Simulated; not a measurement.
# O2VLi, a composed functional: a self-consistent calculation at fixed positions

Program: an electronic-structure code (development build), plane waves with its own PAW datasets. The cell is a known structure type with other elements put in, at an estimated volume. It was generated, and needn't be a real material.

## Input

Lengths are in Å, energies in eV and positions fractional. Keys for the starting density, mixing and convergence are left out.

```yaml
crystal:
  lattice:
    - [1.42164703, 2.46235914, 0.0]
    - [-1.42164703, 2.46235914, 0.0]
    - [0.0, -1.64157276, 4.73141706]
  atoms:
    - { symbol: O, position: [0.2268, 0.2268, 0.6804] }
    - { symbol: O, position: [0.7732, 0.7732, 0.3196] }
    - { symbol: V, position: [0.0, 0.0, 0.0], spin: 2.0 }
    - { symbol: Li, position: [0.5, 0.5, 0.5] }
kpoints:
  mp_grid: { grid: [7, 7, 4], shift: [0, 0, 0] }
magnetization:
  spin_polarized: true
scf:
  occupations: { method: fermi_dirac }
hamiltonian:
  pseudopotentials: { kind: paw }
  xc: { exchange: pbesol, correlation: pbesol, exx: { coeff: 0.389 } }
basis:
  ecutwfc: 420
```

## Result

- Free energy: -4229.2262 eV per cell, -1057.3065 eV per atom (its zero depends on the PAW datasets)
- Energy extrapolated to zero smearing: -4229.2262 eV per cell
- Valence electrons: 28
- k-points at the start of the run: 60
- Spin: collinear
- Total spin moment of the cell: about 2.0 μB

Electrons near each atom are the smooth valence density's integral over a sphere (radii in Å: O 0.95, V 1.40, Li 1.40). The spheres may overlap, only waves up to 11 Å⁻¹ are summed, and the values aren't ionic charges. The spin moments are the program's own, from other spheres that don't overlap.

| Atom | Electrons | Spin moment, μB |
|---|---|---|
| O 1 | 5.70 | -0.03 |
| O 2 | 5.70 | -0.03 |
| V 3 | 12.02 | 1.71 |
| Li 4 | 5.60 | 0.00 |

Long-wave Fourier components of the smooth valence density, as its integral over the cell times exp(-iG·r), in electrons:

| h k l | d, Å | Re | Im |
|---|---|---|---|
| 0 0 1 | 4.731 | 3.40 | 0.00 |
| 0 1 0 | 2.426 | 6.25 | 0.00 |
| 1 0 0 | 2.426 | 6.25 | 0.00 |
| 1 1 -1 | 2.426 | 6.25 | 0.00 |
| 0 0 2 | 2.366 | 3.69 | 0.00 |
| 0 1 -1 | 2.326 | 1.34 | 0.00 |
| 1 0 -1 | 2.326 | 1.34 | 0.00 |
| 1 1 0 | 2.326 | 1.34 | 0.00 |
| 0 1 1 | 2.023 | 12.4 | 0.00 |
| 1 0 1 | 2.023 | 12.4 | 0.00 |
| 1 1 -2 | 2.023 | 12.4 | 0.00 |
| 0 1 -2 | 1.860 | 7.40 | 0.00 |
| 1 0 -2 | 1.860 | 7.40 | 0.00 |
| 1 1 1 | 1.860 | 7.40 | 0.00 |

This state isn't known to be the ground state.
